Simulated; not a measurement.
# Bi2O2Pd2, ωPBEh: a self-consistent calculation at fixed positions

Program: an electronic-structure code (development build), plane waves with its own PAW datasets. The cell is a known structure type with other elements put in, at an estimated volume. It was generated, and needn't be a real material.

## Input

Lengths are in Å, energies in eV and positions fractional. Keys for the starting density, mixing and convergence are left out.

```yaml
crystal:
  lattice:
    - [3.58526573, 0.0, 0.0]
    - [0.0, 3.58526573, 0.0]
    - [0.0, 0.0, 7.41747539]
  atoms:
    - { symbol: Bi, position: [0.0, 0.5, 0.153] }
    - { symbol: Bi, position: [0.5, 0.0, 0.847] }
    - { symbol: O, position: [0.0, 0.0, 0.0] }
    - { symbol: O, position: [0.5, 0.5, 0.0] }
    - { symbol: Pd, position: [0.0, 0.5, 0.65], spin: 1.0 }
    - { symbol: Pd, position: [0.5, 0.0, 0.35], spin: 1.0 }
kpoints:
  mp_grid: { grid: [5, 5, 3], shift: [0, 0, 0] }
magnetization:
  spin_polarized: true
scf:
  occupations: { method: gaussian, width: 0.083 }
hamiltonian:
  pseudopotentials: { kind: paw }
  xc: wpbeh
basis:
  ecutwfc: 420
```

## Result

- Free energy: -39850.8828 eV per cell, -6641.8138 eV per atom (its zero depends on the PAW datasets)
- Energy extrapolated to zero smearing: -39850.8817 eV per cell
- Valence electrons: 78
- k-points at the start of the run: 12
- Spin: collinear, with every site's spin moment under 0.01 μB

Electrons near each atom are the smooth valence density's integral over a sphere (radii in Å: Bi 1.40, O 0.95, Pd 1.40). The spheres may overlap, only waves up to 11 Å⁻¹ are summed, and the values aren't ionic charges.

| Atom | Electrons |
|---|---|
| Bi 1 | 13.11 |
| Bi 2 | 13.11 |
| O 3 | 5.93 |
| O 4 | 5.93 |
| Pd 5 | 17.21 |
| Pd 6 | 17.21 |

Long-wave Fourier components of the smooth valence density, as its integral over the cell times exp(-iG·r), in electrons:

| h k l | d, Å | Re | Im |
|---|---|---|---|
| 0 0 1 | 7.418 | 6.81 | 0.00 |
| 0 0 2 | 3.709 | -5.19 | 0.00 |
| 0 1 1 | 3.228 | 0.00 | -6.19 |
| 0 1 -1 | 3.228 | 0.00 | 6.19 |
| 1 0 1 | 3.228 | 0.00 | 6.19 |
| 1 0 -1 | 3.228 | 0.00 | -6.19 |
| 0 1 2 | 2.578 | 0.00 | 31.8 |
| 0 1 -2 | 2.578 | 0.00 | -31.8 |
| 1 0 2 | 2.578 | 0.00 | -31.8 |
| 1 0 -2 | 2.578 | 0.00 | 31.8 |
| 1 1 0 | 2.535 | -25.0 | 0.00 |
| 1 -1 0 | 2.535 | -25.0 | 0.00 |
| 0 0 3 | 2.473 | 14.4 | 0.00 |
| 1 1 1 | 2.399 | 11.9 | 0.00 |

This state isn't known to be the ground state.
